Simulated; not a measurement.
# HoF6Rb2K, PBE: a self-consistent calculation at fixed positions

Program: an electronic-structure code (development build), plane waves with its own PAW datasets. The cell is a slab in vacuum. It was generated, and needn't be a real material.

## Input

Lengths are in Å, energies in eV and positions fractional. Keys for the starting density, mixing and convergence are left out.

```yaml
crystal:
  lattice:
    - [6.554273, 0.0, 0.0]
    - [0.231611, 6.617991, 0.0]
    - [0.0, 0.0, 14.439091]
  atoms:
    - { symbol: Ho, position: [0.424465, 0.631474, 0.259244] }
    - { symbol: F, position: [0.389184, 0.625089, 0.105498] }
    - { symbol: F, position: [0.897961, 0.118164, 0.066751] }
    - { symbol: F, position: [0.644756, 0.819753, 0.256906] }
    - { symbol: F, position: [0.610506, 0.380777, 0.258559] }
    - { symbol: F, position: [0.183664, 0.4316, 0.249414] }
    - { symbol: F, position: [0.217004, 0.885233, 0.25791] }
    - { symbol: Rb, position: [0.412848, 0.117897, 0.087801] }
    - { symbol: Rb, position: [0.902557, 0.618766, 0.091036] }
    - { symbol: K, position: [0.933735, 0.139617, 0.260363] }
kpoints:
  mp_grid: { grid: [3, 3, 1], shift: [0.0, 0.0, 0.0] }
magnetization:
  spin_polarized: false
scf:
  occupations: { method: fermi_dirac }
  lower_state_search: "off"
hamiltonian:
  pseudopotentials: { kind: paw }
  xc: pbe
basis:
  ecutwfc: 420
```

## Result

- Free energy: -24251.7961 eV per cell, -2425.1796 eV per atom (its zero depends on the PAW datasets)
- Energy extrapolated to zero smearing: -24251.4310 eV per cell
- Valence electrons: 90
- k-points at the start of the run: 5
- Spin: not polarised

Electrons near each atom are the smooth valence density's integral over a sphere (radii in Å: Ho 1.40, F 0.96, Rb 1.40, K 1.40). The spheres may overlap, only waves up to 11 Å⁻¹ are summed, and the values aren't ionic charges.

| Atom | Electrons |
|---|---|
| Ho 1 | 19.40 |
| F 2 | 6.67 |
| F 3 | 6.62 |
| F 4 | 6.75 |
| F 5 | 6.73 |
| F 6 | 6.71 |
| F 7 | 6.71 |
| Rb 8 | 7.42 |
| Rb 9 | 7.42 |
| K 10 | 7.85 |

Long-wave Fourier components of the smooth valence density, as its integral over the cell times exp(-iG·r), in electrons:

| h k l | d, Å | Re | Im |
|---|---|---|---|
| 0 0 1 | 14.439 | 23.7 | -73.3 |
| 0 0 2 | 7.220 | -41.2 | -20.4 |
| 0 1 0 | 6.618 | -10.4 | 11.0 |
| 1 0 0 | 6.550 | -14.6 | -8.37 |
| 0 1 1 | 6.016 | 13.1 | 10.5 |
| 0 1 -1 | 6.016 | -10.7 | -12.8 |
| 1 0 1 | 5.965 | -7.61 | 16.2 |
| 1 0 -1 | 5.965 | 10.7 | -14.7 |
| 0 1 2 | 4.878 | 12.6 | -11.8 |
| 0 1 -2 | 4.878 | 12.5 | -12.8 |
| 1 0 2 | 4.851 | 15.3 | 9.13 |
| 1 0 -2 | 4.851 | 16.5 | 10.4 |
| 0 0 3 | 4.813 | 5.11 | 24.6 |
| 1 1 0 | 4.739 | 23.3 | -8.70 |

This state isn't known to be the ground state.
